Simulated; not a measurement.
# O4Ho3Se2, PBE: a self-consistent calculation at fixed positions

Program: an electronic-structure code (development build), plane waves with its own PAW datasets. The cell is a crystal's, with a point defect. It was generated, and needn't be a real material.

## Input

Lengths are in Å, energies in eV and positions fractional. Keys for the starting density, mixing and convergence are left out.

```yaml
crystal:
  lattice:
    - [5.729733, 3.275292, 0.096324]
    - [-1.976936, 3.391384, 0.012698]
    - [0.074313, 0.068963, 6.840609]
  atoms:
    - { symbol: O, position: [0.137834, 0.453585, 0.618928], spin: 0.0 }
    - { symbol: O, position: [0.639037, 0.990108, 0.651212], spin: 0.0 }
    - { symbol: O, position: [0.331413, 0.978563, 0.374131], spin: 0.0 }
    - { symbol: O, position: [0.83029, 0.465912, 0.407213], spin: 0.0 }
    - { symbol: Ho, position: [0.161564, 0.538266, 0.316334], spin: 4.0 }
    - { symbol: Ho, position: [0.665699, 0.990682, 0.280691], spin: 4.0 }
    - { symbol: Ho, position: [0.307353, 0.032384, 0.70984], spin: 4.0 }
    - { symbol: Se, position: [0.981887, 0.984865, 0.000848], spin: 0.0 }
    - { symbol: Se, position: [0.505036, 0.499005, 0.007282], spin: 0.0 }
kpoints:
  mp_grid: { grid: [3, 5, 3], shift: [0.0, 0.5, 0.5] }
magnetization:
  spin_polarized: true
  magnetic_field: 205.19
scf:
  occupations: { method: fermi_dirac }
hamiltonian:
  pseudopotentials: { kind: paw }
  xc: pbe
basis:
  ecutwfc: 420
```

## Result

- Free energy: -47173.4569 eV per cell, -5241.4952 eV per atom (its zero depends on the PAW datasets)
- Energy extrapolated to zero smearing: -47173.3257 eV per cell
- Valence electrons: 119
- k-points at the start of the run: 23
- Spin: collinear
- Total spin moment of the cell: about 14.4 μB

Electrons near each atom are the smooth valence density's integral over a sphere (radii in Å: O 0.95, Ho 1.40, Se 1.40). The spheres may overlap, only waves up to 11 Å⁻¹ are summed, and the values aren't ionic charges. The spin moments are the program's own, from other spheres that don't overlap.

| Atom | Electrons | Spin moment, μB |
|---|---|---|
| O 1 | 5.64 | 0.22 |
| O 2 | 5.37 | 0.84 |
| O 3 | 5.70 | 0.12 |
| O 4 | 5.50 | 0.42 |
| Ho 5 | 19.03 | 3.89 |
| Ho 6 | 18.79 | 3.84 |
| Ho 7 | 18.93 | 3.86 |
| Se 8 | 14.88 | 0.37 |
| Se 9 | 14.95 | 0.29 |

Long-wave Fourier components of the smooth valence density, as its integral over the cell times exp(-iG·r), in electrons:

| h k l | d, Å | Re | Im |
|---|---|---|---|
| 0 0 1 | 6.838 | -2.84 | -16.7 |
| 1 0 0 | 6.598 | -6.16 | -14.9 |
| 1 0 1 | 4.819 | 13.8 | 4.00 |
| 1 0 -1 | 4.681 | -16.6 | 13.8 |
| 0 1 0 | 3.925 | 15.9 | 1.02 |
| 0 0 2 | 3.419 | -12.0 | 7.77 |
| 0 1 1 | 3.414 | 8.06 | 14.3 |
| 0 1 -1 | 3.394 | -6.93 | -11.3 |
| 1 -1 0 | 3.386 | -6.79 | 9.30 |
| 1 1 0 | 3.361 | -7.73 | 12.6 |
| 2 0 0 | 3.299 | -8.03 | -15.1 |
| 1 0 2 | 3.072 | 5.92 | 15.3 |
| 1 -1 1 | 3.046 | 58.2 | 9.68 |
| 1 1 1 | 3.041 | 57.8 | 0.81 |

This state isn't known to be the ground state. An open f shell has many self-consistent states, and a run often ends in a higher one.
